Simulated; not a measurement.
# Re2Pd4Sn, r2SCAN: a self-consistent calculation at fixed positions

Program: an electronic-structure code (development build), plane waves with its own PAW datasets. The cell is a known structure type with other elements put in, then strained and with its atoms displaced. It was generated, and needn't be a real material.

## Input

Lengths are in Å, energies in eV and positions fractional. Keys for the starting density, mixing and convergence are left out.

```yaml
crystal:
  lattice:
    - [3.389577, 0.034578, 0.012658]
    - [-1.664843, 2.904952, -0.003663]
    - [-1.643986, 0.966718, 10.878073]
  atoms:
    - { symbol: Re, position: [0.422618, 0.57022, 0.286185] }
    - { symbol: Re, position: [0.557385, 0.430379, 0.703512] }
    - { symbol: Pd, position: [0.158041, 0.869057, 0.439249] }
    - { symbol: Pd, position: [0.853603, 0.140892, 0.562989] }
    - { symbol: Sn, position: [0.997539, 0.996243, 0.993571] }
    - { symbol: Pd, position: [0.287117, 0.713007, 0.851068] }
    - { symbol: Pd, position: [0.71146, 0.268659, 0.147476] }
kpoints:
  mp_grid: { grid: [6, 6, 2], shift: [0.0, 0.5, 0.0] }
magnetization:
  spin_polarized: false
scf:
  occupations: { method: fermi_dirac }
  lower_state_search: "off"
hamiltonian:
  pseudopotentials: { kind: paw }
  xc: r2scan
basis:
  ecutwfc: 500
```

## Result

- Free energy: -55734.3967 eV per cell, -7962.0567 eV per atom (its zero depends on the PAW datasets)
- Energy extrapolated to zero smearing: -55734.2044 eV per cell
- Valence electrons: 116
- k-points at the start of the run: 36
- Spin: not polarised

Electrons near each atom are the smooth valence density's integral over a sphere (radii in Å: Re 1.40, Pd 1.40, Sn 1.40). The spheres may overlap, only waves up to 11 Å⁻¹ are summed, and the values aren't ionic charges.

| Atom | Electrons |
|---|---|
| Re 1 | 13.71 |
| Re 2 | 13.75 |
| Pd 3 | 17.91 |
| Pd 4 | 18.03 |
| Sn 5 | 12.72 |
| Pd 6 | 17.96 |
| Pd 7 | 17.95 |

Long-wave Fourier components of the smooth valence density, as its integral over the cell times exp(-iG·r), in electrons:

| h k l | d, Å | Re | Im |
|---|---|---|---|
| 0 0 1 | 10.883 | -5.44 | 0.62 |
| 0 0 2 | 5.442 | 3.46 | -0.82 |
| 0 0 3 | 3.628 | -12.2 | 2.35 |
| 1 0 0 | 2.948 | 1.21 | -1.32 |
| 0 1 0 | 2.910 | 4.56 | -0.46 |
| 1 0 -1 | 2.907 | -8.08 | 0.27 |
| 1 -1 -1 | 2.893 | 1.90 | -0.50 |
| 0 1 1 | 2.877 | -9.47 | -0.17 |
| 1 -1 0 | 2.864 | -7.94 | 1.72 |
| 1 0 1 | 2.788 | 0.73 | 1.12 |
| 0 1 -1 | 2.749 | 0.38 | 1.21 |
| 1 -1 -2 | 2.733 | 0.29 | -1.68 |
| 0 0 4 | 2.721 | -2.95 | 1.87 |
| 1 0 -2 | 2.687 | -5.97 | -0.35 |

This state isn't known to be the ground state.
